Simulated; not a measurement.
# Fe2B2O6, PBE +U: a self-consistent calculation at fixed positions

Program: an electronic-structure code (development build), plane waves with its own PAW datasets. The cell is strained, with displaced atoms. It was generated, and needn't be a real material.

## Input

Lengths are in Å, energies in eV and positions fractional. Keys for the starting density, mixing and convergence are left out.

```yaml
crystal:
  lattice:
    - [4.726642, -0.041515, 0.039862]
    - [-2.399274, 4.074103, -0.076133]
    - [0.065583, -2.769975, 4.865008]
  symmetry: { detect: false, time_reversal: true }
  atoms:
    - { symbol: Fe, position: [0.97901, 0.009666, 0.006214], spin: 4.0 }
    - { symbol: Fe, position: [0.50363, 0.992247, 0.508791], spin: 4.0 }
    - { symbol: B, position: [0.251325, 0.516134, 0.751827] }
    - { symbol: B, position: [0.749867, 0.505796, 0.24149] }
    - { symbol: O, position: [0.555106, 0.504294, 0.737398] }
    - { symbol: O, position: [0.240237, 0.792222, 0.743855] }
    - { symbol: O, position: [0.940012, 0.186755, 0.745417] }
    - { symbol: O, position: [0.435984, 0.488372, 0.25419] }
    - { symbol: O, position: [0.748334, 0.210167, 0.252995] }
    - { symbol: O, position: [0.032482, 0.795873, 0.243965] }
kpoints:
  mp_grid: { grid: [5, 5, 4], shift: [0.0, 0.0, 0.0] }
magnetization:
  spin_polarized: true
scf:
  occupations: { method: fermi_dirac }
  lower_state_search: standard
hamiltonian:
  pseudopotentials: { kind: paw }
  xc: pbe
  hubbard:
    projectors: all-electron-ortho-atomic
    sites:
      - { species: Fe, l: d, u_eff: 3.68 }
      - { species: O, l: p, u_eff: 0.0 }
    v: [{ species: [Fe, O], l: [d, p], v: 0.44, r_cut: 2.346 }]
basis:
  ecutwfc: 420
```

## Result

- Free energy: -12677.6187 eV per cell, -1267.7619 eV per atom (its zero depends on the PAW datasets)
- Energy extrapolated to zero smearing: -12677.6187 eV per cell
- Valence electrons: 74
- k-points at the start of the run: 51
- Spin: collinear
- Total spin moment of the cell: about 0.0 μB

Electrons near each atom are the smooth valence density's integral over a sphere (radii in Å: Fe 1.40, B 1.15, O 0.95). The spheres may overlap, only waves up to 11 Å⁻¹ are summed, and the values aren't ionic charges. The spin moments are the program's own, from other spheres that don't overlap.

| Atom | Electrons | Spin moment, μB |
|---|---|---|
| Fe 1 | 15.64 | 3.85 |
| Fe 2 | 15.52 | -3.87 |
| B 3 | 4.70 | 0.00 |
| B 4 | 5.08 | 0.00 |
| O 5 | 5.83 | 0.01 |
| O 6 | 5.91 | -0.03 |
| O 7 | 5.82 | -0.02 |
| O 8 | 5.85 | -0.01 |
| O 9 | 5.86 | 0.04 |
| O 10 | 5.91 | 0.01 |

Long-wave Fourier components of the smooth valence density, as its integral over the cell times exp(-iG·r), in electrons:

| h k l | d, Å | Re | Im |
|---|---|---|---|
| 0 0 1 | 4.826 | -0.70 | 0.17 |
| 0 1 -1 | 3.930 | 1.32 | -1.97 |
| 1 -1 0 | 3.927 | 0.14 | 2.92 |
| 1 0 0 | 3.902 | 0.40 | 2.54 |
| 1 -1 1 | 3.621 | 16.9 | -0.34 |
| 1 0 -1 | 3.535 | 18.1 | 2.44 |
| 0 1 0 | 3.494 | 17.1 | 0.02 |
| 0 1 -2 | 2.737 | 25.7 | 1.47 |
| 1 0 1 | 2.700 | 26.1 | 0.12 |
| 1 -1 -1 | 2.679 | 25.6 | 2.31 |
| 0 0 2 | 2.413 | -4.97 | -2.98 |
| 1 -1 2 | 2.400 | -0.64 | 2.89 |
| 2 -1 0 | 2.363 | 10.3 | 1.65 |
| 1 -2 1 | 2.363 | 9.37 | 0.21 |

This state isn't known to be the ground state.
